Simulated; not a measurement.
# Li3SmIr2, r2SCAN: a self-consistent calculation at fixed positions

Program: an electronic-structure code (development build), plane waves with its own PAW datasets. The cell is a slab in vacuum. It was generated, and needn't be a real material.

## Input

Lengths are in Å, energies in eV and positions fractional. Keys for the starting density, mixing and convergence are left out.

```yaml
crystal:
  lattice:
    - [9.800674, 0.0, 0.0]
    - [0.002462, 4.133624, 0.0]
    - [0.0, 0.0, 17.7876371]
  atoms:
    - { symbol: Li, position: [0.529083, 0.749719, 0.5000085] }
    - { symbol: Li, position: [0.218664, 0.762885, 0.50370578] }
    - { symbol: Li, position: [0.361091, 0.22714, 0.50313662] }
    - { symbol: Sm, position: [0.868017, 0.709494, 0.5121848], spin: 5.0 }
    - { symbol: Ir, position: [0.078602, 0.219959, 0.52214002], spin: -1.0 }
    - { symbol: Ir, position: [0.65131, 0.263655, 0.47785999], spin: 1.0 }
kpoints:
  mp_grid: { grid: [2, 4, 1], shift: [0.5, 0.5, 0.0] }
magnetization:
  spin_polarized: true
scf:
  occupations: { method: gaussian, width: 0.0529 }
hamiltonian:
  pseudopotentials: { kind: paw }
  xc: r2scan
efield:
  axis: 3
  dipole_correction: true
basis:
  ecutwfc: 500
```

## Result

- Free energy: -32765.2102 eV per cell, -5460.8684 eV per atom (its zero depends on the PAW datasets)
- Energy extrapolated to zero smearing: -32765.2067 eV per cell
- Valence electrons: 59
- k-points at the start of the run: 4
- Spin: collinear
- Total spin moment of the cell: about 5.0 μB

Electrons near each atom are the smooth valence density's integral over a sphere (radii in Å: Li 1.40, Sm 1.40, Ir 1.40). The spheres may overlap, only waves up to 11 Å⁻¹ are summed, and the values aren't ionic charges. The spin moments are the program's own, from other spheres that don't overlap.

| Atom | Electrons | Spin moment, μB |
|---|---|---|
| Li 1 | 2.93 | 0.04 |
| Li 2 | 2.85 | 0.04 |
| Li 3 | 2.56 | 0.06 |
| Sm 4 | 13.72 | 5.61 |
| Ir 5 | 15.84 | -0.63 |
| Ir 6 | 15.81 | -0.65 |

Long-wave Fourier components of the smooth valence density, as its integral over the cell times exp(-iG·r), in electrons:

| h k l | d, Å | Re | Im |
|---|---|---|---|
| 0 0 1 | 17.788 | -57.6 | 1.30 |
| 1 0 0 | 9.801 | 10.9 | 12.0 |
| 0 0 2 | 8.894 | 53.5 | -2.46 |
| 1 0 1 | 8.584 | -8.42 | -7.79 |
| 1 0 -1 | 8.584 | -12.8 | -15.7 |
| 1 0 2 | 6.586 | 5.75 | 3.47 |
| 1 0 -2 | 6.586 | 13.9 | 18.4 |
| 0 0 3 | 5.929 | -47.6 | 3.37 |
| 1 0 3 | 5.073 | -3.17 | 0.47 |
| 1 0 -3 | 5.073 | -14.2 | -19.9 |
| 2 0 0 | 4.900 | 1.78 | -12.4 |
| 2 0 1 | 4.724 | -2.81 | 13.5 |
| 2 0 -1 | 4.724 | -0.61 | 10.5 |
| 0 0 4 | 4.447 | 40.8 | -4.00 |

This state isn't known to be the ground state. An open f shell has many self-consistent states, and a run often ends in a higher one.
